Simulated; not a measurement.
# NbPd3, a composed functional: a self-consistent calculation at fixed positions

Program: an electronic-structure code (development build), plane waves with its own PAW datasets. The cell matches entry 1522416 of the Crystallography Open Database, at 1.038 times its volume per atom.

## Input

Lengths are in Å, energies in eV and positions fractional. Keys for the starting density, mixing and convergence are left out.

```yaml
crystal:
  lattice:
    - [0.0, 3.917888, 0.0]
    - [3.917888, 0.0, 0.0]
    - [1.958944, 1.958944, -4.029249]
  atoms:
    - { symbol: Nb, position: [0.0, 0.0, 0.0] }
    - { symbol: Pd, position: [0.75, 0.25, 0.5] }
    - { symbol: Pd, position: [0.25, 0.75, 0.5] }
    - { symbol: Pd, position: [0.5, 0.5, 0.0] }
kpoints:
  mp_grid: { grid: [5, 5, 5], shift: [0.0, 0.0, 0.5] }
magnetization:
  spin_polarized: false
scf:
  occupations: { method: fermi_dirac }
  lower_state_search: "off"
hamiltonian:
  pseudopotentials: { kind: paw }
  xc:
    exchange: { pbe: { weight: 1.0, kappa: 1.261, mu: 0.1652 } }
    correlation: lyp
basis:
  ecutwfc: 420
```

## Result

- Free energy: -25313.5701 eV per cell, -6328.3925 eV per atom (its zero depends on the PAW datasets)
- Energy extrapolated to zero smearing: -25313.5418 eV per cell
- Valence electrons: 67
- k-points at the start of the run: 18
- Spin: not polarised

Electrons near each atom are the smooth valence density's integral over a sphere (radii in Å: Nb 1.40, Pd 1.40). The spheres may overlap, only waves up to 11 Å⁻¹ are summed, and the values aren't ionic charges.

| Atom | Electrons |
|---|---|
| Nb 1 | 11.26 |
| Pd 2 | 17.48 |
| Pd 3 | 17.48 |
| Pd 4 | 17.50 |

Long-wave Fourier components of the smooth valence density, as its integral over the cell times exp(-iG·r), in electrons:

| h k l | d, Å | Re | Im |
|---|---|---|---|
| 0 0 1 | 4.029 | -5.26 | 0.00 |
| 0 1 0 | 3.523 | -5.16 | 0.00 |
| 0 1 1 | 3.523 | -5.16 | 0.00 |
| 1 0 0 | 3.523 | -5.16 | 0.00 |
| 1 0 1 | 3.523 | -5.16 | 0.00 |
| 1 1 1 | 2.770 | -4.75 | 0.00 |
| 1 -1 0 | 2.770 | -4.75 | 0.00 |
| 1 1 0 | 2.283 | 31.2 | 0.00 |
| 1 1 2 | 2.283 | 31.2 | 0.00 |
| 1 -1 1 | 2.283 | 31.2 | 0.00 |
| 1 -1 -1 | 2.283 | 31.2 | 0.00 |
| 0 1 2 | 2.216 | -4.10 | 0.00 |
| 0 1 -1 | 2.216 | -4.10 | 0.00 |
| 1 0 2 | 2.216 | -4.10 | 0.00 |

This state isn't known to be the ground state.
